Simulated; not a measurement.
# La2Si4Al2, a composed functional: a self-consistent calculation at fixed positions

Program: an electronic-structure code (development build), plane waves with its own PAW datasets. The cell matches entry 7222181 of the Crystallography Open Database, at 1.040 times its volume per atom.

## Input

Lengths are in Å, energies in eV and positions fractional. Keys for the starting density, mixing and convergence are left out.

```yaml
crystal:
  lattice:
    - [2.125342, 3.681197, 0.0]
    - [-2.125342, 3.681197, 0.0]
    - [0.0, 0.0, 11.586051]
  atoms:
    - { symbol: La, position: [0.0, 0.0, 0.1867] }
    - { symbol: La, position: [0.0, 0.0, 0.8133] }
    - { symbol: Si, position: [0.3333, 0.3334, 0.9935] }
    - { symbol: Si, position: [0.6667, 0.6666, 0.0065] }
    - { symbol: Si, position: [0.3333, 0.3334, 0.3593] }
    - { symbol: Si, position: [0.6667, 0.6666, 0.6407] }
    - { symbol: Al, position: [0.3333, 0.3334, 0.583] }
    - { symbol: Al, position: [0.6667, 0.6666, 0.417] }
kpoints:
  mp_grid: { grid: [3, 3, 1], shift: [0, 0, 0] }
magnetization:
  spin_polarized: false
scf:
  occupations: { method: fermi_dirac }
hamiltonian:
  pseudopotentials: { kind: paw }
  xc:
    exchange: pbe
    correlation: pbe
    exx: { coeff: 0.406, omega: 0.337 }
basis:
  ecutwfc: 420
```

## Result

The hybrid ran on the mesh above. Its free energy and density were then corrected to a 5×5×2 mesh, by adding the change that a PBE run showed between the two meshes.

- Free energy: -16141.7477 eV per cell, -2017.7185 eV per atom (its zero depends on the PAW datasets)
- Valence electrons: 44
- k-points at the start of the run: 4
- Spin: not polarised

Electrons near each atom are the smooth valence density's integral over a sphere (radii in Å: La 1.40, Si 1.40, Al 1.40). The spheres may overlap, only waves up to 11 Å⁻¹ are summed, and the values aren't ionic charges.

| Atom | Electrons |
|---|---|
| La 1 | 8.15 |
| La 2 | 8.15 |
| Si 3 | 3.38 |
| Si 4 | 3.38 |
| Si 5 | 3.44 |
| Si 6 | 3.44 |
| Al 7 | 2.07 |
| Al 8 | 2.07 |

Long-wave Fourier components of the smooth valence density, as its integral over the cell times exp(-iG·r), in electrons:

| h k l | d, Å | Re | Im |
|---|---|---|---|
| 0 0 1 | 11.586 | 5.87 | 0.00 |
| 0 0 2 | 5.793 | -4.71 | 0.00 |
| 0 0 3 | 3.862 | -3.54 | 0.00 |
| 0 1 0 | 3.681 | 6.18 | 0.00 |
| 1 1 0 | 3.681 | 6.18 | 0.00 |
| 1 0 0 | 3.681 | 6.18 | 0.00 |
| 0 1 1 | 3.508 | 2.72 | 0.00 |
| 0 1 -1 | 3.508 | 5.41 | 0.00 |
| 1 1 1 | 3.508 | 5.41 | 0.00 |
| 1 1 -1 | 3.508 | 2.72 | 0.00 |
| 1 0 1 | 3.508 | 2.72 | 0.00 |
| 1 0 -1 | 3.508 | 5.41 | 0.00 |
| 0 1 2 | 3.107 | -5.54 | 0.00 |
| 0 1 -2 | 3.107 | -8.44 | 0.00 |

This state isn't known to be the ground state.
